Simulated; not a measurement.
# Cl8SbAg3, LDA: a self-consistent calculation at fixed positions

Program: an electronic-structure code (development build), plane waves with its own PAW datasets. The cell is a slab in vacuum. It was generated, and needn't be a real material.

## Input

Lengths are in Å, energies in eV and positions fractional. Keys for the starting density, mixing and convergence are left out.

```yaml
crystal:
  lattice:
    - [10.006579, 0.0, 0.0]
    - [0.369595, 7.266817, 0.0]
    - [0.0, 0.0, 15.216813]
  atoms:
    - { symbol: Cl, position: [0.682513, 0.980379, 0.274449] }
    - { symbol: Cl, position: [0.961588, 0.106226, 0.126331] }
    - { symbol: Cl, position: [0.359431, 0.507223, 0.08776] }
    - { symbol: Cl, position: [0.8098, 0.510433, 0.026144] }
    - { symbol: Cl, position: [0.037503, 0.474814, 0.201354] }
    - { symbol: Cl, position: [0.613516, 0.608154, 0.19762] }
    - { symbol: Sb, position: [0.589357, 0.501928, 0.059556] }
    - { symbol: Ag, position: [0.321877, 0.035796, 0.198494] }
    - { symbol: Ag, position: [0.28789, 0.172624, 0.033666] }
    - { symbol: Ag, position: [0.889958, 0.848205, 0.080152] }
    - { symbol: Cl, position: [0.613094, 0.226651, 0.089605] }
    - { symbol: Cl, position: [0.554214, 0.812056, 0.01198] }
kpoints:
  mp_grid: { grid: [2, 3, 1], shift: [0.0, 0.5, 0.0] }
magnetization:
  spin_polarized: false
scf:
  occupations: { method: fermi_dirac }
  lower_state_search: "off"
hamiltonian:
  pseudopotentials: { kind: paw }
  xc: lda
basis:
  ecutwfc: 420
```

## Result

- Free energy: -37057.8486 eV per cell, -3088.1541 eV per atom (its zero depends on the PAW datasets)
- Energy extrapolated to zero smearing: -37057.6825 eV per cell
- Valence electrons: 128
- k-points at the start of the run: 4
- Spin: not polarised

Electrons near each atom are the smooth valence density's integral over a sphere (radii in Å: Cl 1.28, Sb 1.40, Ag 1.40). The spheres may overlap, only waves up to 11 Å⁻¹ are summed, and the values aren't ionic charges.

| Atom | Electrons |
|---|---|
| Cl 1 | 5.96 |
| Cl 2 | 6.19 |
| Cl 3 | 6.19 |
| Cl 4 | 6.23 |
| Cl 5 | 5.96 |
| Cl 6 | 6.23 |
| Sb 7 | 13.75 |
| Ag 8 | 17.71 |
| Ag 9 | 17.77 |
| Ag 10 | 18.00 |
| Cl 11 | 6.38 |
| Cl 12 | 6.17 |

Long-wave Fourier components of the smooth valence density, as its integral over the cell times exp(-iG·r), in electrons:

| h k l | d, Å | Re | Im |
|---|---|---|---|
| 0 0 1 | 15.217 | 86.8 | -69.5 |
| 1 0 0 | 9.994 | -17.6 | 3.21 |
| 1 0 1 | 8.353 | -11.7 | 10.3 |
| 1 0 -1 | 8.353 | -11.0 | -4.24 |
| 0 0 2 | 7.608 | 22.4 | -68.0 |
| 0 1 0 | 7.267 | 13.0 | -4.71 |
| 0 1 1 | 6.558 | -0.95 | -17.4 |
| 0 1 -1 | 6.558 | 2.89 | 9.02 |
| 1 0 2 | 6.054 | -4.40 | 10.1 |
| 1 0 -2 | 6.054 | -5.07 | 4.58 |
| 1 1 0 | 6.025 | -19.6 | -10.3 |
| 1 -1 0 | 5.740 | 34.6 | -24.4 |
| 1 1 1 | 5.602 | -13.6 | 5.21 |
| 1 1 -1 | 5.602 | -2.61 | -16.6 |

This state isn't known to be the ground state.
